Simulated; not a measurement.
# La2I4, a composed functional: a self-consistent calculation at fixed positions

Program: an electronic-structure code (development build), plane waves with its own PAW datasets. The cell is a known structure type with other elements put in, at an estimated volume, with no exact symmetry. It was generated, and needn't be a real material.

## Input

Lengths are in Å, energies in eV and positions fractional. Keys for the starting density, mixing and convergence are left out.

```yaml
crystal:
  lattice:
    - [-2.09851563, 2.06874609, 7.04076996]
    - [3.88739165, -0.047839, -0.0734987]
    - [-0.095679, 7.79462199, 0.1079985]
  atoms:
    - { symbol: La, position: [0.005627, 0.98262, 7.5e-05] }
    - { symbol: La, position: [0.002746, 0.975037, 0.49741] }
    - { symbol: I, position: [0.717361, 0.371514, 0.324722] }
    - { symbol: I, position: [0.730693, 0.355555, 0.820433] }
    - { symbol: I, position: [0.280969, 0.645484, 0.189617] }
    - { symbol: I, position: [0.271316, 0.663105, 0.683392] }
kpoints:
  mp_grid: { grid: [3, 5, 3], shift: [0.0, 0.0, 0.5] }
magnetization:
  spin_polarized: false
scf:
  occupations: { method: fermi_dirac }
  lower_state_search: "off"
hamiltonian:
  pseudopotentials: { kind: paw }
  xc: { exchange: { slater: 0.77, pbe: 0.23 }, correlation: pbe }
basis:
  ecutwfc: 420
```

## Result

- Free energy: -41522.2654 eV per cell, -6920.3776 eV per atom (its zero depends on the PAW datasets)
- Energy extrapolated to zero smearing: -41522.2298 eV per cell
- Valence electrons: 90
- k-points at the start of the run: 23
- Spin: not polarised

Electrons near each atom are the smooth valence density's integral over a sphere (radii in Å: La 1.40, I 1.40). The spheres may overlap, only waves up to 11 Å⁻¹ are summed, and the values aren't ionic charges.

| Atom | Electrons |
|---|---|
| La 1 | 8.18 |
| La 2 | 8.19 |
| I 3 | 15.08 |
| I 4 | 15.08 |
| I 5 | 15.08 |
| I 6 | 15.09 |

Long-wave Fourier components of the smooth valence density, as its integral over the cell times exp(-iG·r), in electrons:

| h k l | d, Å | Re | Im |
|---|---|---|---|
| 0 0 1 | 7.452 | -0.93 | -0.20 |
| 1 0 0 | 6.971 | 7.71 | -0.46 |
| 1 0 1 | 6.052 | -0.11 | 1.94 |
| 1 0 -1 | 4.478 | 0.69 | -1.43 |
| 1 -1 0 | 3.779 | -21.7 | -3.59 |
| 1 0 2 | 3.778 | -19.5 | 1.61 |
| 0 0 2 | 3.726 | -20.4 | 1.97 |
| 0 1 0 | 3.707 | -18.3 | 3.08 |
| 2 0 1 | 3.586 | 0.23 | 0.09 |
| 1 -1 1 | 3.502 | 0.60 | -1.52 |
| 2 0 0 | 3.486 | -32.7 | -0.50 |
| 0 1 1 | 3.409 | 0.67 | 0.69 |
| 1 -1 -1 | 3.252 | 0.00 | 3.73 |
| 0 1 -1 | 3.235 | 0.14 | -2.48 |

This state isn't known to be the ground state.
